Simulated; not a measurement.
# RbSiH4, PBE: a self-consistent calculation at fixed positions

Program: an electronic-structure code (development build), plane waves with its own PAW datasets. The cell is a known structure type with other elements put in, then strained and with its atoms displaced. It was generated, and needn't be a real material.

## Input

Lengths are in Å, energies in eV and positions fractional. Keys for the starting density, mixing and convergence are left out.

```yaml
crystal:
  lattice:
    - [2.734694, 2.719451, -0.013616]
    - [2.749051, -2.734461, -0.026692]
    - [0.029359, -0.009958, -4.152698]
  atoms:
    - { symbol: Rb, position: [0.999199, 0.002031, 0.996046] }
    - { symbol: Si, position: [0.502142, 0.491681, 0.502439] }
    - { symbol: H, position: [0.498146, 0.260586, 0.679852] }
    - { symbol: H, position: [0.51222, 0.737856, 0.67194] }
    - { symbol: H, position: [0.262646, 0.498112, 0.320145] }
    - { symbol: H, position: [0.738856, 0.505411, 0.329636] }
kpoints:
  mp_grid: { grid: [5, 5, 4], shift: [0.0, 0.0, 0.0] }
magnetization:
  spin_polarized: false
scf:
  occupations: { method: fermi_dirac }
  lower_state_search: "off"
hamiltonian:
  pseudopotentials: { kind: paw }
  xc: pbe
basis:
  ecutwfc: 420
```

## Result

- Free energy: -3958.8124 eV per cell, -659.8021 eV per atom (its zero depends on the PAW datasets)
- Energy extrapolated to zero smearing: -3958.7801 eV per cell
- Valence electrons: 17
- k-points at the start of the run: 51
- Spin: not polarised

Electrons near each atom are the smooth valence density's integral over a sphere (radii in Å: Rb 1.40, Si 1.40, H 0.66). The spheres may overlap, only waves up to 11 Å⁻¹ are summed, and the values aren't ionic charges.

| Atom | Electrons |
|---|---|
| Rb 1 | 7.57 |
| Si 2 | 5.55 |
| H 3 | 0.97 |
| H 4 | 0.94 |
| H 5 | 0.94 |
| H 6 | 0.97 |

Long-wave Fourier components of the smooth valence density, as its integral over the cell times exp(-iG·r), in electrons:

| h k l | d, Å | Re | Im |
|---|---|---|---|
| 0 0 1 | 4.152 | 2.17 | 0.18 |
| 0 1 0 | 3.877 | 1.74 | -0.14 |
| 1 0 0 | 3.857 | 1.74 | 0.11 |
| 0 1 1 | 2.853 | 5.62 | 1.26 |
| 1 0 1 | 2.835 | 5.48 | -1.20 |
| 1 0 -1 | 2.816 | 5.53 | 1.07 |
| 0 1 -1 | 2.815 | 5.43 | -1.34 |
| 1 1 0 | 2.742 | 4.61 | -0.01 |
| 1 -1 0 | 2.727 | 4.77 | -0.01 |
| 1 1 1 | 2.303 | 2.18 | 0.08 |
| 1 -1 -1 | 2.284 | 2.05 | 0.00 |
| 1 -1 1 | 2.274 | 2.11 | 0.17 |
| 1 1 -1 | 2.273 | 2.16 | -0.01 |
| 0 0 2 | 2.076 | 0.94 | 0.11 |

This state isn't known to be the ground state.
